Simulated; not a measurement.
# Ir2Hg2, ωPBEh: a self-consistent calculation at fixed positions

Program: an electronic-structure code (development build), plane waves with its own PAW datasets. The cell is a known structure type with other elements put in, then strained and with its atoms displaced. It was generated, and needn't be a real material.

## Input

Lengths are in Å, energies in eV and positions fractional. Keys for the starting density, mixing and convergence are left out.

```yaml
crystal:
  lattice:
    - [4.322795, 0.032849, 0.115039]
    - [0.032849, 4.479938, 0.098526]
    - [0.085598, 0.073311, 3.175781]
  atoms:
    - { symbol: Ir, position: [0.054869, 0.534823, 0.494155] }
    - { symbol: Ir, position: [0.430818, 0.970908, 0.480708] }
    - { symbol: Hg, position: [0.941853, 0.04559, 0.016381] }
    - { symbol: Hg, position: [0.427457, 0.593668, 0.968087] }
kpoints:
  mp_grid: { grid: [3, 3, 4], shift: [0, 0, 0] }
magnetization:
  spin_polarized: false
scf:
  occupations: { method: fermi_dirac }
hamiltonian:
  pseudopotentials: { kind: paw }
  xc: wpbeh
basis:
  ecutwfc: 420
```

## Result

The hybrid ran on the mesh above. Its free energy and density were then corrected to a 4×4×6 mesh, by adding the change that a PBE run showed between the two meshes.

- Free energy: -51453.5876 eV per cell, -12863.3969 eV per atom (its zero depends on the PAW datasets)
- Valence electrons: 74
- k-points at the start of the run: 19
- Spin: not polarised

Electrons near each atom are the smooth valence density's integral over a sphere (radii in Å: Ir 1.40, Hg 1.40). The spheres may overlap, only waves up to 11 Å⁻¹ are summed, and the values aren't ionic charges.

| Atom | Electrons |
|---|---|
| Ir 1 | 16.58 |
| Ir 2 | 16.59 |
| Hg 3 | 19.00 |
| Hg 4 | 19.80 |

Long-wave Fourier components of the smooth valence density, as its integral over the cell times exp(-iG·r), in electrons:

| h k l | d, Å | Re | Im |
|---|---|---|---|
| 0 1 0 | 4.476 | 2.15 | 9.61 |
| 1 0 0 | 4.318 | 1.03 | -11.2 |
| 0 0 1 | 3.170 | 4.74 | -0.41 |
| 1 1 0 | 3.128 | 8.38 | -1.14 |
| 1 -1 0 | 3.087 | -3.59 | 17.6 |
| 0 1 1 | 2.643 | 0.29 | -4.26 |
| 1 0 1 | 2.623 | 1.04 | 3.35 |
| 0 1 -1 | 2.534 | 2.72 | 2.92 |
| 1 0 -1 | 2.493 | -0.57 | 7.64 |
| 1 1 1 | 2.308 | 30.6 | 1.64 |
| 0 2 0 | 2.238 | 23.9 | -13.8 |
| 1 -1 1 | 2.220 | 23.7 | 15.1 |
| 1 -1 -1 | 2.204 | 25.8 | 12.6 |
| 2 0 0 | 2.159 | 21.0 | 13.4 |

This state isn't known to be the ground state.
